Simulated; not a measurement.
# Sr2NiCl6, PBE: a self-consistent calculation at fixed positions

Program: an electronic-structure code (development build), plane waves with its own PAW datasets. The cell is a known structure type with other elements put in, at an estimated volume. It was generated, and needn't be a real material.

## Input

Lengths are in Å, energies in eV and positions fractional. Keys for the starting density, mixing and convergence are left out.

```yaml
crystal:
  lattice:
    - [0.0, 4.933061, 4.933061]
    - [4.933061, 0.0, 4.933061]
    - [4.933061, 4.933061, 0.0]
  atoms:
    - { symbol: Sr, position: [0.25, 0.25, 0.25] }
    - { symbol: Sr, position: [0.75, 0.75, 0.75] }
    - { symbol: Ni, position: [0.0, 0.0, 0.0] }
    - { symbol: Cl, position: [0.76, 0.24, 0.24] }
    - { symbol: Cl, position: [0.24, 0.76, 0.24] }
    - { symbol: Cl, position: [0.24, 0.76, 0.76] }
    - { symbol: Cl, position: [0.76, 0.24, 0.76] }
    - { symbol: Cl, position: [0.24, 0.24, 0.76] }
    - { symbol: Cl, position: [0.76, 0.76, 0.24] }
kpoints:
  mp_grid: { grid: [3, 3, 3], shift: [0.0, 0.0, 0.0] }
magnetization:
  spin_polarized: false
scf:
  occupations: { method: fermi_dirac }
  lower_state_search: "off"
hamiltonian:
  pseudopotentials: { kind: paw }
  xc: pbe
basis:
  ecutwfc: 420
```

## Result

- Free energy: -19419.7246 eV per cell, -2157.7472 eV per atom (its zero depends on the PAW datasets)
- Energy extrapolated to zero smearing: -19419.6181 eV per cell
- Valence electrons: 80
- k-points at the start of the run: 4
- Spin: not polarised

Electrons near each atom are the smooth valence density's integral over a sphere (radii in Å: Sr 1.40, Ni 1.38, Cl 1.28). The spheres may overlap, only waves up to 11 Å⁻¹ are summed, and the values aren't ionic charges.

| Atom | Electrons |
|---|---|
| Sr 1 | 7.85 |
| Sr 2 | 7.85 |
| Ni 3 | 17.54 |
| Cl 4 | 6.21 |
| Cl 5 | 6.21 |
| Cl 6 | 6.21 |
| Cl 7 | 6.21 |
| Cl 8 | 6.21 |
| Cl 9 | 6.21 |

Long-wave Fourier components of the smooth valence density, as its integral over the cell times exp(-iG·r), in electrons:

| h k l | d, Å | Re | Im |
|---|---|---|---|
| 0 0 1 | 5.696 | 18.5 | 0.00 |
| 0 1 0 | 5.696 | 18.5 | 0.00 |
| 1 0 0 | 5.696 | 18.5 | 0.00 |
| 1 1 1 | 5.696 | 18.5 | 0.00 |
| 0 1 1 | 4.933 | 13.4 | 0.00 |
| 1 0 1 | 4.933 | 13.4 | 0.00 |
| 1 1 0 | 4.933 | 13.4 | 0.00 |
| 0 1 -1 | 3.488 | 16.7 | 0.00 |
| 1 0 -1 | 3.488 | 16.7 | 0.00 |
| 1 1 2 | 3.488 | 16.7 | 0.00 |
| 1 2 1 | 3.488 | 16.7 | 0.00 |
| 1 -1 0 | 3.488 | 16.7 | 0.00 |
| 2 1 1 | 3.488 | 16.7 | 0.00 |
| 0 1 2 | 2.975 | 13.0 | 0.00 |

This state isn't known to be the ground state.
